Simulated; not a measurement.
# Rh4Ti4As4, PBE: a self-consistent calculation at fixed positions

Program: an electronic-structure code (development build), plane waves with its own PAW datasets. The cell is strained, with displaced atoms. It was generated, and needn't be a real material.

## Input

Lengths are in Å, energies in eV and positions fractional. Keys for the starting density, mixing and convergence are left out.

```yaml
crystal:
  lattice:
    - [6.532447, -0.120598, -0.011364]
    - [-0.072656, 3.888441, 0.001267]
    - [-0.013255, 0.002453, 7.547499]
  atoms:
    - { symbol: Rh, position: [0.856117, 0.227878, 0.064826] }
    - { symbol: Rh, position: [0.638695, 0.731381, 0.557848] }
    - { symbol: Rh, position: [0.359654, 0.251503, 0.436127] }
    - { symbol: Rh, position: [0.13767, 0.753142, 0.928523] }
    - { symbol: Ti, position: [0.96493, 0.247002, 0.675353] }
    - { symbol: Ti, position: [0.534071, 0.7278, 0.184127] }
    - { symbol: Ti, position: [0.464688, 0.226442, 0.810762] }
    - { symbol: Ti, position: [0.035139, 0.753323, 0.310906] }
    - { symbol: As, position: [0.229362, 0.271242, 0.114299] }
    - { symbol: As, position: [0.256685, 0.740526, 0.618819] }
    - { symbol: As, position: [0.738911, 0.243465, 0.369116] }
    - { symbol: As, position: [0.748737, 0.743361, 0.877121] }
kpoints:
  mp_grid: { grid: [3, 5, 3], shift: [0.5, 0.5, 0.5] }
magnetization:
  spin_polarized: false
scf:
  occupations: { method: fermi_dirac }
  lower_state_search: "off"
hamiltonian:
  pseudopotentials: { kind: paw }
  xc: pbe
basis:
  ecutwfc: 420
```

## Result

- Free energy: -55044.8097 eV per cell, -4587.0675 eV per atom (its zero depends on the PAW datasets)
- Energy extrapolated to zero smearing: -55044.7240 eV per cell
- Valence electrons: 176
- k-points at the start of the run: 23
- Spin: not polarised

Electrons near each atom are the smooth valence density's integral over a sphere (radii in Å: Rh 1.40, Ti 1.40, As 1.40). The spheres may overlap, only waves up to 11 Å⁻¹ are summed, and the values aren't ionic charges.

| Atom | Electrons |
|---|---|
| Rh 1 | 16.52 |
| Rh 2 | 16.47 |
| Rh 3 | 16.47 |
| Rh 4 | 16.49 |
| Ti 5 | 10.73 |
| Ti 6 | 10.78 |
| Ti 7 | 10.77 |
| Ti 8 | 10.76 |
| As 9 | 14.50 |
| As 10 | 14.52 |
| As 11 | 14.53 |
| As 12 | 14.46 |

Long-wave Fourier components of the smooth valence density, as the integral over the cell of the density times exp(-iG·r), in electrons:

| h k l | d, Å | Re | Im |
|---|---|---|---|
| 0 0 1 | 7.548 | -0.36 | -0.41 |
| 1 0 0 | 6.529 | -0.07 | 0.28 |
| 1 0 -1 | 4.946 | 18.4 | 1.13 |
| 1 0 1 | 4.929 | 21.9 | 0.10 |
| 0 1 0 | 3.886 | -1.43 | 0.13 |
| 0 0 2 | 3.774 | 13.5 | 0.12 |
| 0 1 1 | 3.456 | -17.8 | 0.76 |
| 0 1 -1 | 3.454 | 21.3 | -1.21 |
| 1 -1 0 | 3.395 | 1.91 | 2.52 |
| 1 1 0 | 3.286 | 2.43 | 0.89 |
| 1 0 -2 | 3.272 | 11.3 | 0.69 |
| 2 0 0 | 3.264 | -22.5 | -3.60 |
| 1 0 2 | 3.262 | -11.7 | -3.16 |
| 1 -1 -1 | 3.099 | -1.77 | 3.36 |

This state isn't known to be the ground state.
